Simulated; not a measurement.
# Sn2Ti2Pt2, PBE: a self-consistent calculation at fixed positions

Program: an electronic-structure code (development build), plane waves with its own PAW datasets. The cell is strained, with displaced atoms. It was generated, and needn't be a real material.

## Input

Lengths are in Å, energies in eV and positions fractional. Keys for the starting density, mixing and convergence are left out.

```yaml
crystal:
  lattice:
    - [-6.081943, 3.130723, 3.230414]
    - [2.922443, -0.083928, 3.077285]
    - [2.902896, 2.918954, -0.064382]
  atoms:
    - { symbol: Sn, position: [0.209717, 0.729376, 0.734119] }
    - { symbol: Sn, position: [0.743497, 0.205582, 0.235309] }
    - { symbol: Ti, position: [0.050261, 0.054786, 0.005883] }
    - { symbol: Ti, position: [0.500892, 0.486405, 0.508471] }
    - { symbol: Pt, position: [0.145212, 0.395662, 0.454744] }
    - { symbol: Pt, position: [0.598302, 0.837467, 0.909335] }
kpoints:
  mp_grid: { grid: [3, 5, 5], shift: [0.5, 0.5, 0.5] }
magnetization:
  spin_polarized: false
scf:
  occupations: { method: gaussian, width: 0.0121 }
  lower_state_search: "off"
hamiltonian:
  pseudopotentials: { kind: paw }
  xc: pbe
basis:
  ecutwfc: 420
```

## Result

- Free energy: -42093.2641 eV per cell, -7015.5440 eV per atom (its zero depends on the PAW datasets)
- Energy extrapolated to zero smearing: -42093.2641 eV per cell
- Valence electrons: 88
- k-points at the start of the run: 38
- Spin: not polarised

Electrons near each atom are the smooth valence density's integral over a sphere (radii in Å: Sn 1.40, Ti 1.40, Pt 1.40). The spheres may overlap, only waves up to 11 Å⁻¹ are summed, and the values aren't ionic charges.

| Atom | Electrons |
|---|---|
| Sn 1 | 13.23 |
| Sn 2 | 12.54 |
| Ti 3 | 11.30 |
| Ti 4 | 11.12 |
| Pt 5 | 17.89 |
| Pt 6 | 17.39 |

Long-wave Fourier components of the smooth valence density, as the integral over the cell of the density times exp(-iG·r), in electrons:

| h k l | d, Å | Re | Im |
|---|---|---|---|
| 1 0 0 | 7.186 | -1.29 | -6.35 |
| 0 1 0 | 3.729 | -2.56 | -0.14 |
| 2 0 0 | 3.593 | -1.60 | -34.4 |
| 0 0 1 | 3.588 | -1.53 | 3.42 |
| 1 -1 0 | 3.525 | -1.07 | 25.3 |
| 1 -1 -1 | 3.521 | 0.74 | -0.62 |
| 1 0 -1 | 3.487 | -11.5 | 20.0 |
| 0 1 1 | 3.392 | 5.17 | 13.7 |
| 1 1 0 | 3.130 | 7.98 | 0.19 |
| 1 0 1 | 2.990 | 10.2 | 7.85 |
| 2 -1 -1 | 2.973 | 9.49 | -9.58 |
| 2 0 -1 | 2.823 | -1.43 | -5.96 |
| 2 -1 0 | 2.797 | -2.92 | -3.28 |
| 1 1 1 | 2.753 | 2.29 | -12.8 |

This state isn't known to be the ground state.
